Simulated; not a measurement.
# S4Li8, PBE: a self-consistent calculation at fixed positions

Program: an electronic-structure code (development build), plane waves with its own PAW datasets. The cell is a crystal's, with a point defect. It was generated, and needn't be a real material.

## Input

Lengths are in Å, energies in eV and positions fractional. Keys for the starting density, mixing and convergence are left out.

```yaml
crystal:
  lattice:
    - [-2.902115, 2.969308, 5.863704]
    - [3.14414, -2.669697, 5.834911]
    - [2.959208, 2.755583, 0.135409]
  atoms:
    - { symbol: S, position: [0.99054, 0.993915, 0.96461] }
    - { symbol: Li, position: [0.008305, 0.47167, 0.501083] }
    - { symbol: S, position: [0.476731, 0.973236, 0.511457] }
    - { symbol: S, position: [0.50727, 0.506788, 0.979878] }
    - { symbol: Li, position: [0.138631, 0.133316, 0.489014] }
    - { symbol: Li, position: [0.129965, 0.637177, 0.979334] }
    - { symbol: Li, position: [0.624895, 0.1115, 0.019733] }
    - { symbol: Li, position: [0.640185, 0.624971, 0.534246] }
    - { symbol: Li, position: [0.369661, 0.374541, 0.52744] }
    - { symbol: S, position: [0.372016, 0.875132, 0.00901] }
    - { symbol: Li, position: [0.895705, 0.398853, 0.018425] }
    - { symbol: Li, position: [0.863448, 0.891133, 0.495627] }
kpoints:
  mp_grid: { grid: [3, 3, 5], shift: [0.0, 0.0, 0.0] }
magnetization:
  spin_polarized: false
scf:
  occupations: { method: fermi_dirac }
  lower_state_search: "off"
hamiltonian:
  pseudopotentials: { kind: paw }
  xc: pbe
basis:
  ecutwfc: 420
```

## Result

- Free energy: -5249.3383 eV per cell, -437.4449 eV per atom (its zero depends on the PAW datasets)
- Energy extrapolated to zero smearing: -5249.2562 eV per cell
- Valence electrons: 48
- k-points at the start of the run: 23
- Spin: not polarised

Electrons near each atom are the smooth valence density's integral over a sphere (radii in Å: S 1.32, Li 1.40). The spheres may overlap, only waves up to 11 Å⁻¹ are summed, and the values aren't ionic charges.

| Atom | Electrons |
|---|---|
| S 1 | 5.34 |
| Li 2 | 2.79 |
| S 3 | 5.39 |
| S 4 | 5.33 |
| Li 5 | 2.85 |
| Li 6 | 2.79 |
| Li 7 | 2.74 |
| Li 8 | 2.94 |
| Li 9 | 2.66 |
| S 10 | 5.28 |
| Li 11 | 2.71 |
| Li 12 | 2.79 |

Long-wave Fourier components of the smooth valence density, as its integral over the cell times exp(-iG·r), in electrons:

| h k l | d, Å | Re | Im |
|---|---|---|---|
| 1 0 0 | 6.770 | -3.98 | -2.36 |
| 0 1 0 | 6.704 | 4.30 | 2.84 |
| 1 1 0 | 5.839 | 1.50 | -3.94 |
| 1 -1 0 | 4.123 | 0.37 | 0.77 |
| 0 0 1 | 4.027 | 3.60 | 1.86 |
| 0 1 1 | 3.608 | -1.19 | 1.20 |
| 2 1 0 | 3.535 | -0.51 | 2.62 |
| 1 2 0 | 3.506 | 0.35 | 0.42 |
| 1 0 -1 | 3.491 | 0.42 | -0.07 |
| 1 0 1 | 3.432 | 0.69 | -0.50 |
| 1 1 1 | 3.423 | 10.9 | 1.21 |
| 2 0 0 | 3.385 | 10.5 | 1.85 |
| 0 2 0 | 3.352 | 11.9 | 2.70 |
| 0 1 -1 | 3.315 | 0.03 | 1.92 |

This state isn't known to be the ground state.
